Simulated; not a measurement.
# Ge2BLi4, r2SCAN: a self-consistent calculation at fixed positions

Program: an electronic-structure code (development build), plane waves with its own PAW datasets. The cell is strained, with displaced atoms. It was generated, and needn't be a real material.

## Input

Lengths are in Å, energies in eV and positions fractional. Keys for the starting density, mixing and convergence are left out.

```yaml
crystal:
  lattice:
    - [4.616747, 0.017594, 0.059041]
    - [-2.293137, 3.822073, -0.05695]
    - [-2.222461, 1.224797, 5.988354]
  atoms:
    - { symbol: Ge, position: [0.399948, 0.613765, 0.217519] }
    - { symbol: Ge, position: [0.254747, 0.732417, 0.810628] }
    - { symbol: B, position: [0.09341, 0.847524, 0.372021] }
    - { symbol: Li, position: [0.849658, 0.170429, 0.513092] }
    - { symbol: Li, position: [0.708594, 0.291812, 0.123278] }
    - { symbol: Li, position: [0.004166, 0.033849, 0.986811] }
    - { symbol: Li, position: [0.581271, 0.472874, 0.642985] }
kpoints:
  mp_grid: { grid: [5, 5, 3], shift: [0.5, 0.0, 0.5] }
magnetization:
  spin_polarized: false
scf:
  occupations: { method: fermi_dirac }
  lower_state_search: "off"
hamiltonian:
  pseudopotentials: { kind: paw }
  xc: r2scan
basis:
  ecutwfc: 500
```

## Result

- Free energy: -9581.6837 eV per cell, -1368.8120 eV per atom (its zero depends on the PAW datasets)
- Energy extrapolated to zero smearing: -9581.6415 eV per cell
- Valence electrons: 43
- k-points at the start of the run: 38
- Spin: not polarised

Electrons near each atom are the smooth valence density's integral over a sphere (radii in Å: Ge 1.40, B 1.15, Li 1.40). The spheres may overlap, only waves up to 11 Å⁻¹ are summed, and the values aren't ionic charges.

| Atom | Electrons |
|---|---|
| Ge 1 | 12.88 |
| Ge 2 | 12.90 |
| B 3 | 2.21 |
| Li 4 | 2.60 |
| Li 5 | 2.75 |
| Li 6 | 2.79 |
| Li 7 | 2.70 |

Long-wave Fourier components of the smooth valence density, as its integral over the cell times exp(-iG·r), in electrons:

| h k l | d, Å | Re | Im |
|---|---|---|---|
| 0 0 1 | 6.025 | 5.77 | -1.71 |
| 1 0 0 | 3.888 | -6.68 | -13.8 |
| 1 -1 -1 | 3.825 | -10.7 | 12.5 |
| 0 1 0 | 3.758 | -7.92 | 14.8 |
| 1 -1 0 | 3.651 | -7.20 | 10.1 |
| 1 0 -1 | 3.613 | -4.82 | -11.8 |
| 0 1 1 | 3.509 | -3.67 | 9.53 |
| 0 0 2 | 3.013 | -12.8 | 0.65 |
| 1 0 1 | 3.004 | 2.31 | 0.83 |
| 0 1 -1 | 2.943 | 2.13 | -0.47 |
| 1 -1 -2 | 2.926 | 3.32 | -0.53 |
| 1 -1 1 | 2.704 | 4.41 | -6.36 |
| 1 0 -2 | 2.652 | 2.49 | 6.94 |
| 0 1 2 | 2.610 | 2.98 | -8.79 |

This state isn't known to be the ground state.
